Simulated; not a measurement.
# Ti5Se8Tl, a composed functional: a self-consistent calculation at fixed positions

Program: an electronic-structure code (development build), plane waves with its own PAW datasets. The cell matches entry 1536709 of the Crystallography Open Database, at 1.045 times its volume per atom.

## Input

Lengths are in Å, energies in eV and positions fractional. Keys for the starting density, mixing and convergence are left out.

```yaml
crystal:
  lattice:
    - [9.52649349, 1.81842203, 0.0]
    - [9.52649349, -1.81842203, 0.0]
    - [2.25625608, 0.0, -8.96268827]
  atoms:
    - { symbol: Ti, position: [0.154, 0.154, 0.5061] }
    - { symbol: Ti, position: [0.846, 0.846, 0.4939] }
    - { symbol: Ti, position: [0.7919, 0.7919, 0.849] }
    - { symbol: Ti, position: [0.2081, 0.2081, 0.151] }
    - { symbol: Se, position: [0.6606, 0.6606, 0.9993] }
    - { symbol: Se, position: [0.3394, 0.3394, 0.0007] }
    - { symbol: Se, position: [0.9268, 0.9268, 0.6767] }
    - { symbol: Se, position: [0.0732, 0.0732, 0.3233] }
    - { symbol: Ti, position: [0.5, 0.5, 0.5] }
    - { symbol: Se, position: [0.2584, 0.2584, 0.6618] }
    - { symbol: Se, position: [0.7416, 0.7416, 0.3382] }
    - { symbol: Se, position: [0.586, 0.586, 0.6838] }
    - { symbol: Se, position: [0.414, 0.414, 0.3162] }
    - { symbol: Tl, position: [0.0, 0.0, 0.0] }
kpoints:
  mp_grid: { grid: [5, 5, 2], shift: [0.5, 0.5, 0.5] }
magnetization:
  spin_polarized: false
scf:
  occupations: { method: gaussian, width: 0.013 }
  lower_state_search: "off"
hamiltonian:
  pseudopotentials: { kind: paw }
  xc:
    exchange: { pbe: { weight: 1.0, kappa: 0.731, mu: 0.1204 } }
    correlation: pbe
basis:
  ecutwfc: 420
```

## Result

- Free energy: -66958.7468 eV per cell, -4782.7676 eV per atom (its zero depends on the PAW datasets)
- Energy extrapolated to zero smearing: -66958.7466 eV per cell
- Valence electrons: 201
- k-points at the start of the run: 15
- Spin: not polarised

Electrons near each atom are the smooth valence density's integral over a sphere (radii in Å: Ti 1.40, Se 1.40, Tl 1.40). The spheres may overlap, only waves up to 11 Å⁻¹ are summed, and the values aren't ionic charges.

| Atom | Electrons |
|---|---|
| Ti 1 | 10.86 |
| Ti 2 | 10.86 |
| Ti 3 | 10.86 |
| Ti 4 | 10.86 |
| Se 5 | 15.05 |
| Se 6 | 15.05 |
| Se 7 | 15.08 |
| Se 8 | 15.08 |
| Ti 9 | 10.90 |
| Se 10 | 15.10 |
| Se 11 | 15.10 |
| Se 12 | 15.04 |
| Se 13 | 15.04 |
| Tl 14 | 11.08 |

Long-wave Fourier components of the smooth valence density, as its integral over the cell times exp(-iG·r), in electrons:

| h k l | d, Å | Re | Im |
|---|---|---|---|
| 1 1 0 | 9.238 | -14.9 | 0.00 |
| 0 0 1 | 8.963 | -20.0 | 0.00 |
| 1 1 1 | 7.399 | -21.4 | 0.00 |
| 1 1 -1 | 5.768 | -5.89 | 0.00 |
| 2 2 0 | 4.619 | 1.51 | 0.00 |
| 2 2 1 | 4.587 | 12.9 | 0.00 |
| 1 1 2 | 4.485 | -8.53 | 0.00 |
| 0 0 2 | 4.481 | 12.0 | 0.00 |
| 2 2 -1 | 3.750 | -15.3 | 0.00 |
| 2 2 2 | 3.699 | 2.25 | 0.00 |
| 1 1 -2 | 3.693 | 5.92 | 0.00 |
| 0 1 0 | 3.568 | 0.21 | 0.00 |
| 1 0 0 | 3.568 | 0.21 | 0.00 |
| 0 1 1 | 3.370 | -16.3 | 0.00 |

This state isn't known to be the ground state.
